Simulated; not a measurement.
# GdTl3, PBE +U: a self-consistent calculation at fixed positions

Program: an electronic-structure code (development build), plane waves with its own PAW datasets. The cell is strained, with displaced atoms. It was generated, and needn't be a real material.

## Input

Lengths are in Å, energies in eV and positions fractional. Keys for the starting density, mixing and convergence are left out.

```yaml
crystal:
  lattice:
    - [4.689028, 0.041063, 0.16003]
    - [0.041063, 4.7697, -0.056671]
    - [0.16003, -0.056671, 4.933861]
  atoms:
    - { symbol: Gd, position: [0.92729, 0.001787, 0.021297] }
    - { symbol: Tl, position: [0.098444, 0.538422, 0.518636] }
    - { symbol: Tl, position: [0.541504, 0.992227, 0.436085] }
    - { symbol: Tl, position: [0.448233, 0.514468, 0.001232] }
kpoints:
  mp_grid: { grid: [4, 4, 4], shift: [0.5, 0.5, 0.0] }
magnetization:
  spin_polarized: true
scf:
  occupations: { method: gaussian, width: 0.2071 }
hamiltonian:
  pseudopotentials: { kind: paw }
  xc: pbe
  hubbard:
    projectors: all-electron-ortho-atomic
    sites: [{ species: Gd, l: f, u: 7.25, j: 0.81 }]
basis:
  ecutwfc: 420
```

## Result

- Free energy: -43664.1809 eV per cell, -10916.0452 eV per atom (its zero depends on the PAW datasets)
- Energy extrapolated to zero smearing: -43664.1562 eV per cell
- Valence electrons: 57
- k-points at the start of the run: 32
- Spin: collinear
- Total spin moment of the cell: about 7.3 μB

Electrons near each atom are the smooth valence density's integral over a sphere (radii in Å: Gd 1.40, Tl 1.40). The spheres may overlap, only waves up to 11 Å⁻¹ are summed, and the values aren't ionic charges. The spin moments are the program's own, from other spheres that don't overlap.

| Atom | Electrons | Spin moment, μB |
|---|---|---|
| Gd 1 | 15.73 | 7.05 |
| Tl 2 | 11.34 | 0.00 |
| Tl 3 | 11.43 | 0.00 |
| Tl 4 | 11.39 | 0.00 |

Eigenvalues of the Hubbard occupation matrices (spin up; spin down):

- Gd 1 4f: 1.00 1.00 1.00 1.00 1.00 1.00 1.00; 0.00 0.00 0.00 0.00 0.00 0.00 0.01

Long-wave Fourier components of the smooth valence density, as its integral over the cell times exp(-iG·r), in electrons:

| h k l | d, Å | Re | Im |
|---|---|---|---|
| 0 0 1 | 4.924 | 4.87 | -4.73 |
| 0 1 0 | 4.768 | 4.36 | 3.58 |
| 1 0 0 | 4.681 | 1.63 | -0.13 |
| 1 0 1 | 3.512 | 5.42 | 7.70 |
| 0 1 -1 | 3.468 | 3.96 | 3.89 |
| 0 1 1 | 3.385 | 3.74 | -7.01 |
| 1 1 0 | 3.372 | 5.09 | 14.2 |
| 1 -1 0 | 3.310 | 2.55 | 13.2 |
| 1 0 -1 | 3.285 | 1.26 | 2.69 |
| 1 -1 1 | 2.832 | 27.3 | 3.30 |
| 1 1 1 | 2.823 | 25.5 | 0.34 |
| 1 1 -1 | 2.743 | 23.5 | -1.11 |
| 1 -1 -1 | 2.669 | 23.3 | 2.21 |
| 0 0 2 | 2.462 | 22.5 | 0.28 |

This state isn't known to be the ground state.
